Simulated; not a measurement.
# I6Ho2, r2SCAN: a self-consistent calculation at fixed positions

Program: an electronic-structure code (development build), plane waves with its own PAW datasets. The cell is a known structure type with other elements put in, at an estimated volume. It was generated, and needn't be a real material.

## Input

Lengths are in Å, energies in eV and positions fractional. Keys for the starting density, mixing and convergence are left out.

```yaml
crystal:
  lattice:
    - [7.57732337, 0.0, 0.0]
    - [-3.78866219, 6.56216196, 0.0]
    - [-3.78866219, 2.18738766, 7.04453062]
  atoms:
    - { symbol: I, position: [0.07123, 0.58246, 0.24936] }
    - { symbol: I, position: [0.41754, 0.23941, 0.24936] }
    - { symbol: I, position: [0.76059, 0.92877, 0.24936] }
    - { symbol: I, position: [0.92877, 0.41754, 0.75064] }
    - { symbol: I, position: [0.58246, 0.76059, 0.75064] }
    - { symbol: I, position: [0.23941, 0.07123, 0.75064] }
    - { symbol: Ho, position: [0.16627, 0.83373, 0.49881] }
    - { symbol: Ho, position: [0.83373, 0.16627, 0.50119] }
kpoints:
  mp_grid: { grid: [3, 3, 3], shift: [0.0, 0.0, 0.5] }
magnetization:
  spin_polarized: false
scf:
  occupations: { method: fermi_dirac }
  lower_state_search: standard
hamiltonian:
  pseudopotentials: { kind: paw }
  xc: r2scan
basis:
  ecutwfc: 500
```

## Result

- Free energy: -67836.0627 eV per cell, -8479.5078 eV per atom (its zero depends on the PAW datasets)
- Energy extrapolated to zero smearing: -67835.6913 eV per cell
- Valence electrons: 144
- k-points at the start of the run: 14 (the crystal's symmetry wasn't imposed)
- Spin: not polarised

Electrons near each atom are the smooth valence density's integral over a sphere (radii in Å: I 1.40, Ho 1.40). The spheres may overlap, only waves up to 11 Å⁻¹ are summed, and the values aren't ionic charges.

| Atom | Electrons |
|---|---|
| I 1 | 15.12 |
| I 2 | 15.12 |
| I 3 | 15.12 |
| I 4 | 15.12 |
| I 5 | 15.12 |
| I 6 | 15.12 |
| Ho 7 | 18.75 |
| Ho 8 | 18.75 |

Long-wave Fourier components of the smooth valence density, as its integral over the cell times exp(-iG·r), in electrons:

| h k l | d, Å | Re | Im |
|---|---|---|---|
| 0 0 1 | 7.045 | -37.3 | 0.00 |
| 0 1 0 | 6.267 | 21.3 | 0.01 |
| 1 -1 -1 | 6.267 | 21.3 | -0.01 |
| 1 0 0 | 6.267 | 21.3 | 0.00 |
| 0 1 1 | 5.575 | -19.6 | 0.01 |
| 1 -1 0 | 5.575 | -19.6 | 0.00 |
| 1 0 -1 | 5.575 | -19.6 | 0.01 |
| 0 1 -1 | 4.115 | -14.4 | 0.00 |
| 1 -1 -2 | 4.115 | -14.4 | 0.00 |
| 1 0 1 | 4.115 | -14.4 | 0.00 |
| 1 -2 -1 | 3.789 | -5.13 | 0.00 |
| 1 1 0 | 3.789 | -5.13 | 0.00 |
| 2 -1 -1 | 3.789 | -5.13 | 0.00 |
| 0 1 2 | 3.553 | 12.2 | 0.01 |

This state isn't known to be the ground state.
